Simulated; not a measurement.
# O7Pd2Mg2, r2SCAN: a self-consistent calculation at fixed positions

Program: an electronic-structure code (development build), plane waves with its own PAW datasets. The cell is a known structure type with other elements put in, at an estimated volume. It was generated, and needn't be a real material.

## Input

Lengths are in Å, energies in eV and positions fractional. Keys for the starting density, mixing and convergence are left out.

```yaml
crystal:
  lattice:
    - [3.139253, 4.05614, 0.0]
    - [3.139253, -4.05614, 0.0]
    - [1.089117, 0.0, -4.407523]
  atoms:
    - { symbol: O, position: [0.395, 0.065, 0.292] }
    - { symbol: O, position: [0.935, 0.605, 0.708] }
    - { symbol: O, position: [0.605, 0.935, 0.708] }
    - { symbol: O, position: [0.065, 0.395, 0.292] }
    - { symbol: Pd, position: [0.23, 0.23, 0.108] }
    - { symbol: Pd, position: [0.77, 0.77, 0.892] }
    - { symbol: O, position: [0.406, 0.406, 0.761] }
    - { symbol: O, position: [0.594, 0.594, 0.239] }
    - { symbol: O, position: [0.0, 0.0, 0.0] }
    - { symbol: Mg, position: [0.303, 0.697, 0.5] }
    - { symbol: Mg, position: [0.697, 0.303, 0.5] }
kpoints:
  mp_grid: { grid: [4, 4, 4], shift: [0.0, 0.0, 0.0] }
magnetization:
  spin_polarized: false
scf:
  occupations: { method: fermi_dirac }
  lower_state_search: "off"
hamiltonian:
  pseudopotentials: { kind: paw }
  xc: r2scan
basis:
  ecutwfc: 500
```

## Result

- Free energy: -21783.7099 eV per cell, -1980.3373 eV per atom (its zero depends on the PAW datasets)
- Energy extrapolated to zero smearing: -21783.6773 eV per cell
- Valence electrons: 98
- k-points at the start of the run: 24
- Spin: not polarised

Electrons near each atom are the smooth valence density's integral over a sphere (radii in Å: O 0.95, Pd 1.40, Mg 1.40). The spheres may overlap, only waves up to 11 Å⁻¹ are summed, and the values aren't ionic charges.

| Atom | Electrons |
|---|---|
| O 1 | 6.11 |
| O 2 | 6.11 |
| O 3 | 6.11 |
| O 4 | 6.11 |
| Pd 5 | 21.07 |
| Pd 6 | 21.07 |
| O 7 | 5.95 |
| O 8 | 5.95 |
| O 9 | 6.29 |
| Mg 10 | 10.21 |
| Mg 11 | 10.21 |

Long-wave Fourier components of the smooth valence density, as its integral over the cell times exp(-iG·r), in electrons:

| h k l | d, Å | Re | Im |
|---|---|---|---|
| 0 1 0 | 4.873 | -4.15 | 0.00 |
| 1 0 0 | 4.873 | -4.15 | 0.00 |
| 0 0 1 | 4.407 | 6.06 | 0.00 |
| 1 -1 0 | 4.056 | 20.3 | 0.00 |
| 0 1 1 | 3.634 | -8.52 | 0.00 |
| 1 0 1 | 3.634 | -8.52 | 0.00 |
| 1 1 0 | 3.048 | -17.3 | 0.00 |
| 0 1 -1 | 2.995 | 28.4 | 0.00 |
| 1 0 -1 | 2.995 | 28.4 | 0.00 |
| 1 -1 1 | 2.985 | 36.1 | 0.00 |
| 1 -1 -1 | 2.985 | 36.1 | 0.00 |
| 1 1 1 | 2.846 | -36.7 | 0.00 |
| 1 -2 0 | 2.472 | 8.75 | 0.00 |
| 2 -1 0 | 2.472 | 8.75 | 0.00 |

This state isn't known to be the ground state.
